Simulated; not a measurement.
# Li4In4S8, PBE: a self-consistent calculation at fixed positions

Program: an electronic-structure code (development build), plane waves with its own PAW datasets. The cell matches entry 1508502 of the Crystallography Open Database, at 1.024 times its volume per atom.

## Input

Lengths are in Å, energies in eV and positions fractional. Keys for the starting density, mixing and convergence are left out.

```yaml
crystal:
  lattice:
    - [6.525744, 0.0, 0.0]
    - [0.0, 6.942045, 0.0]
    - [0.0, 0.0, 8.11434]
  atoms:
    - { symbol: Li, position: [0.5744, 0.0912, 0.3879] }
    - { symbol: Li, position: [0.5744, 0.5912, 0.1121] }
    - { symbol: Li, position: [0.0744, 0.9088, 0.6121] }
    - { symbol: Li, position: [0.0744, 0.4088, 0.8879] }
    - { symbol: In, position: [0.0625, 0.41946, 0.37442] }
    - { symbol: In, position: [0.0625, 0.91946, 0.12558] }
    - { symbol: In, position: [0.5625, 0.58054, 0.62558] }
    - { symbol: In, position: [0.5625, 0.08054, 0.87442] }
    - { symbol: S, position: [0.1882, 0.5842, 0.1263] }
    - { symbol: S, position: [0.1882, 0.0842, 0.3737] }
    - { symbol: S, position: [0.6882, 0.4158, 0.8737] }
    - { symbol: S, position: [0.6882, 0.9158, 0.6263] }
    - { symbol: S, position: [0.6821, 0.4198, 0.3704] }
    - { symbol: S, position: [0.6821, 0.9198, 0.1296] }
    - { symbol: S, position: [0.1821, 0.5802, 0.6296] }
    - { symbol: S, position: [0.1821, 0.0802, 0.8704] }
kpoints:
  mp_grid: { grid: [3, 3, 3], shift: [0.5, 0.0, 0.0] }
magnetization:
  spin_polarized: false
scf:
  occupations: { method: gaussian, width: 0.0225 }
  lower_state_search: "off"
hamiltonian:
  pseudopotentials: { kind: paw }
  xc: pbe
basis:
  ecutwfc: 420
```

## Result

- Free energy: -30441.7830 eV per cell, -1902.6114 eV per atom (its zero depends on the PAW datasets)
- Energy extrapolated to zero smearing: -30441.7830 eV per cell
- Valence electrons: 112
- k-points at the start of the run: 8
- Spin: not polarised

Electrons near each atom are the smooth valence density's integral over a sphere (radii in Å: Li 1.40, In 1.40, S 1.32). The spheres may overlap, only waves up to 11 Å⁻¹ are summed, and the values aren't ionic charges.

| Atom | Electrons |
|---|---|
| Li 1 | 2.83 |
| Li 2 | 2.83 |
| Li 3 | 2.83 |
| Li 4 | 2.83 |
| In 5 | 11.53 |
| In 6 | 11.53 |
| In 7 | 11.53 |
| In 8 | 11.53 |
| S 9 | 5.38 |
| S 10 | 5.38 |
| S 11 | 5.38 |
| S 12 | 5.38 |
| S 13 | 5.37 |
| S 14 | 5.37 |
| S 15 | 5.37 |
| S 16 | 5.37 |

Long-wave Fourier components of the smooth valence density, as its integral over the cell times exp(-iG·r), in electrons:

| h k l | d, Å | Re | Im |
|---|---|---|---|
| 0 1 1 | 5.275 | 19.5 | 0.00 |
| 0 1 -1 | 5.275 | 19.5 | 0.00 |
| 1 0 1 | 5.085 | -8.39 | -20.9 |
| 1 0 -1 | 5.085 | 8.39 | 20.9 |
| 1 1 1 | 4.102 | 3.58 | 8.57 |
| 1 1 -1 | 4.102 | 3.58 | 8.57 |
| 1 -1 1 | 4.102 | -3.58 | -8.57 |
| 1 -1 -1 | 4.102 | -3.58 | -8.57 |
| 0 0 2 | 4.057 | -0.05 | 0.00 |
| 0 1 2 | 3.503 | 34.0 | 0.00 |
| 0 1 -2 | 3.503 | -34.0 | 0.00 |
| 0 2 0 | 3.471 | 34.7 | 0.00 |
| 2 0 0 | 3.263 | 10.5 | -46.8 |
| 0 2 1 | 3.191 | 14.1 | 0.00 |

This state isn't known to be the ground state.
